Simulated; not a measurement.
# F6FeNb, a composed functional: a self-consistent calculation at fixed positions

Program: an electronic-structure code (development build), plane waves with its own PAW datasets. The cell is strained, with displaced atoms. It was generated, and needn't be a real material.

## Input

Lengths are in Å, energies in eV and positions fractional. Keys for the starting density, mixing and convergence are left out.

```yaml
crystal:
  lattice:
    - [5.067204, -0.02273, 0.282202]
    - [-2.553287, 4.662748, -0.309917]
    - [-2.29594, 1.393128, 4.561224]
  atoms:
    - { symbol: F, position: [0.353211, 0.285193, 0.260623] }
    - { symbol: F, position: [0.783017, 0.905622, 0.233625] }
    - { symbol: F, position: [0.182574, 0.696436, 0.278947] }
    - { symbol: F, position: [0.650479, 0.760366, 0.766908] }
    - { symbol: F, position: [0.281905, 0.147458, 0.753822] }
    - { symbol: F, position: [0.843048, 0.426874, 0.726604] }
    - { symbol: Fe, position: [0.992831, 0.005871, 0.03923] }
    - { symbol: Nb, position: [0.509068, 0.473632, 0.528298] }
kpoints:
  mp_grid: { grid: [4, 4, 4], shift: [0.0, 0.0, 0.0] }
magnetization:
  spin_polarized: false
scf:
  occupations: { method: tetrahedron }
  lower_state_search: "off"
hamiltonian:
  pseudopotentials: { kind: paw }
  xc: { exchange: r2scan, correlation: pbe }
basis:
  ecutwfc: 500
```

## Result

- Free energy: -13906.8491 eV per cell, -1738.3561 eV per atom (its zero depends on the PAW datasets)
- Valence electrons: 71
- k-points at the start of the run: 36
- Spin: not polarised

Electrons near each atom are the smooth valence density's integral over a sphere (radii in Å: F 0.96, Fe 1.40, Nb 1.40). The spheres may overlap, only waves up to 11 Å⁻¹ are summed, and the values aren't ionic charges.

| Atom | Electrons |
|---|---|
| F 1 | 6.90 |
| F 2 | 7.03 |
| F 3 | 6.74 |
| F 4 | 6.78 |
| F 5 | 6.85 |
| F 6 | 6.91 |
| Fe 7 | 17.08 |
| Nb 8 | 12.88 |

Long-wave Fourier components of the smooth valence density, as its integral over the cell times exp(-iG·r), in electrons:

| h k l | d, Å | Re | Im |
|---|---|---|---|
| 0 0 1 | 4.729 | 2.92 | -1.67 |
| 0 1 0 | 4.508 | 4.76 | 0.05 |
| 1 0 0 | 4.300 | 2.95 | 0.67 |
| 1 -1 -1 | 4.091 | 1.39 | 6.28 |
| 1 -1 0 | 3.999 | 28.4 | -3.34 |
| 0 1 1 | 3.764 | 26.6 | -6.00 |
| 1 0 -1 | 3.660 | 26.9 | 7.61 |
| 0 1 -1 | 2.920 | 14.6 | 7.84 |
| 1 0 1 | 2.852 | 8.91 | -3.72 |
| 1 -2 -1 | 2.642 | 1.82 | -5.33 |
| 1 1 0 | 2.635 | 5.27 | 2.94 |
| 1 -1 -2 | 2.613 | 8.09 | 8.18 |
| 1 -1 1 | 2.542 | 11.2 | 1.46 |
| 2 -1 -1 | 2.523 | 2.77 | 3.72 |

This state isn't known to be the ground state.
